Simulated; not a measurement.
# Ce2Si2Os2, a composed functional: a self-consistent calculation at fixed positions

Program: an electronic-structure code (development build), plane waves with its own PAW datasets. The cell matches entry 1536483 of the Crystallography Open Database, at 1.004 times its volume per atom.

## Input

Lengths are in Å, energies in eV and positions fractional. Keys for the starting density, mixing and convergence are left out.

```yaml
crystal:
  lattice:
    - [4.16493648, 0.0, 0.0]
    - [0.0, 4.16493648, 0.0]
    - [0.0, 0.0, 6.95291032]
  atoms:
    - { symbol: Ce, position: [0.25, 0.25, 0.679] }
    - { symbol: Ce, position: [0.75, 0.75, 0.321] }
    - { symbol: Si, position: [0.25, 0.25, 0.175] }
    - { symbol: Si, position: [0.75, 0.75, 0.825] }
    - { symbol: Os, position: [0.75, 0.25, 0.0] }
    - { symbol: Os, position: [0.25, 0.75, 0.0] }
kpoints:
  mp_grid: { grid: [4, 4, 3], shift: [0.0, 0.0, 0.0] }
magnetization:
  spin_polarized: false
scf:
  occupations: { method: cold, width: 0.0519 }
  lower_state_search: "off"
hamiltonian:
  pseudopotentials: { kind: paw }
  xc:
    exchange: { pbe: { weight: 1.0, kappa: 0.576, mu: 0.1013 } }
    correlation: lyp
basis:
  ecutwfc: 420
```

## Result

- Free energy: -36485.5191 eV per cell, -6080.9199 eV per atom (its zero depends on the PAW datasets)
- Energy extrapolated to zero smearing: -36485.5181 eV per cell
- Valence electrons: 64
- k-points at the start of the run: 12
- Spin: not polarised

Electrons near each atom are the smooth valence density's integral over a sphere (radii in Å: Ce 1.40, Si 1.40, Os 1.40). The spheres may overlap, only waves up to 11 Å⁻¹ are summed, and the values aren't ionic charges.

| Atom | Electrons |
|---|---|
| Ce 1 | 9.40 |
| Ce 2 | 9.40 |
| Si 3 | 4.00 |
| Si 4 | 4.00 |
| Os 5 | 15.21 |
| Os 6 | 15.21 |

Long-wave Fourier components of the smooth valence density, as its integral over the cell times exp(-iG·r), in electrons:

| h k l | d, Å | Re | Im |
|---|---|---|---|
| 0 0 1 | 6.953 | 23.1 | 0.00 |
| 0 1 1 | 3.573 | 7.73 | 0.00 |
| 0 1 -1 | 3.573 | -7.73 | 0.00 |
| 1 0 1 | 3.573 | 7.73 | 0.00 |
| 1 0 -1 | 3.573 | -7.73 | 0.00 |
| 0 0 2 | 3.477 | 11.5 | 0.00 |
| 1 1 0 | 2.945 | 7.02 | 0.00 |
| 1 -1 0 | 2.945 | -7.02 | 0.00 |
| 1 1 1 | 2.712 | 18.8 | 0.00 |
| 1 1 -1 | 2.712 | 18.8 | 0.00 |
| 1 -1 1 | 2.712 | -18.8 | 0.00 |
| 1 -1 -1 | 2.712 | -18.8 | 0.00 |
| 0 1 2 | 2.669 | -6.74 | 0.00 |
| 0 1 -2 | 2.669 | 6.74 | 0.00 |

This state isn't known to be the ground state.
